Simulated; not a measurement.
# O4Fe2Li2P2, PBE: a self-consistent calculation at fixed positions

Program: an electronic-structure code (development build), plane waves with its own PAW datasets. The cell is a stack of two films. It was generated, and needn't be a real material.

## Input

Lengths are in Å, energies in eV and positions fractional. Keys for the starting density, mixing and convergence are left out.

```yaml
crystal:
  lattice:
    - [3.128328, 0.002533, -0.000732]
    - [-0.005105, -6.327228, 0.008568]
    - [-0.001561, -0.00907, 6.691817]
  atoms:
    - { symbol: O, position: [0.060514, 0.605462, 0.079056] }
    - { symbol: O, position: [0.530174, 0.09829, 0.19936] }
    - { symbol: O, position: [0.03648, 0.79074, 0.100933] }
    - { symbol: O, position: [0.594271, 0.291533, 0.17482] }
    - { symbol: Fe, position: [0.534728, 0.732801, 0.767997] }
    - { symbol: Fe, position: [0.062701, 0.742021, 0.492979] }
    - { symbol: Li, position: [0.047627, 0.502094, 0.782418] }
    - { symbol: Li, position: [0.551755, 0.972578, 0.469019] }
    - { symbol: P, position: [0.070298, 0.9641, 0.769203] }
    - { symbol: P, position: [0.548196, 0.473601, 0.446263] }
kpoints:
  mp_grid: { grid: [6, 3, 3], shift: [0.5, 0.0, 0.0] }
magnetization:
  spin_polarized: false
scf:
  occupations: { method: fermi_dirac }
  lower_state_search: "off"
hamiltonian:
  pseudopotentials: { kind: paw }
  xc: pbe
basis:
  ecutwfc: 420
```

## Result

- Free energy: -13138.3672 eV per cell, -1313.8367 eV per atom (its zero depends on the PAW datasets)
- Energy extrapolated to zero smearing: -13138.1893 eV per cell
- Valence electrons: 72
- k-points at the start of the run: 27
- Spin: not polarised

Electrons near each atom are the smooth valence density's integral over a sphere (radii in Å: O 0.95, Fe 1.40, Li 1.40, P 1.39). The spheres may overlap, only waves up to 11 Å⁻¹ are summed, and the values aren't ionic charges.

| Atom | Electrons |
|---|---|
| O 1 | 6.11 |
| O 2 | 5.92 |
| O 3 | 6.08 |
| O 4 | 5.89 |
| Fe 5 | 16.24 |
| Fe 6 | 16.06 |
| Li 7 | 3.34 |
| Li 8 | 3.57 |
| P 9 | 4.84 |
| P 10 | 4.41 |

Long-wave Fourier components of the smooth valence density, as its integral over the cell times exp(-iG·r), in electrons:

| h k l | d, Å | Re | Im |
|---|---|---|---|
| 0 0 1 | 6.692 | -4.81 | 2.50 |
| 0 1 0 | 6.327 | -2.19 | 30.2 |
| 0 1 1 | 4.604 | -17.2 | -10.1 |
| 0 1 -1 | 4.591 | 16.1 | -6.81 |
| 0 0 2 | 3.346 | -2.64 | -7.91 |
| 0 2 0 | 3.164 | -20.8 | -5.56 |
| 1 0 0 | 3.128 | -0.27 | -1.58 |
| 0 1 2 | 2.961 | -4.83 | 6.48 |
| 0 1 -2 | 2.954 | -0.52 | 7.10 |
| 0 2 1 | 2.863 | 3.75 | -6.93 |
| 0 2 -1 | 2.857 | 4.92 | 2.60 |
| 1 0 -1 | 2.834 | -4.46 | 7.17 |
| 1 0 1 | 2.833 | -3.69 | -2.10 |
| 1 -1 0 | 2.806 | -11.0 | -10.4 |

This state isn't known to be the ground state.
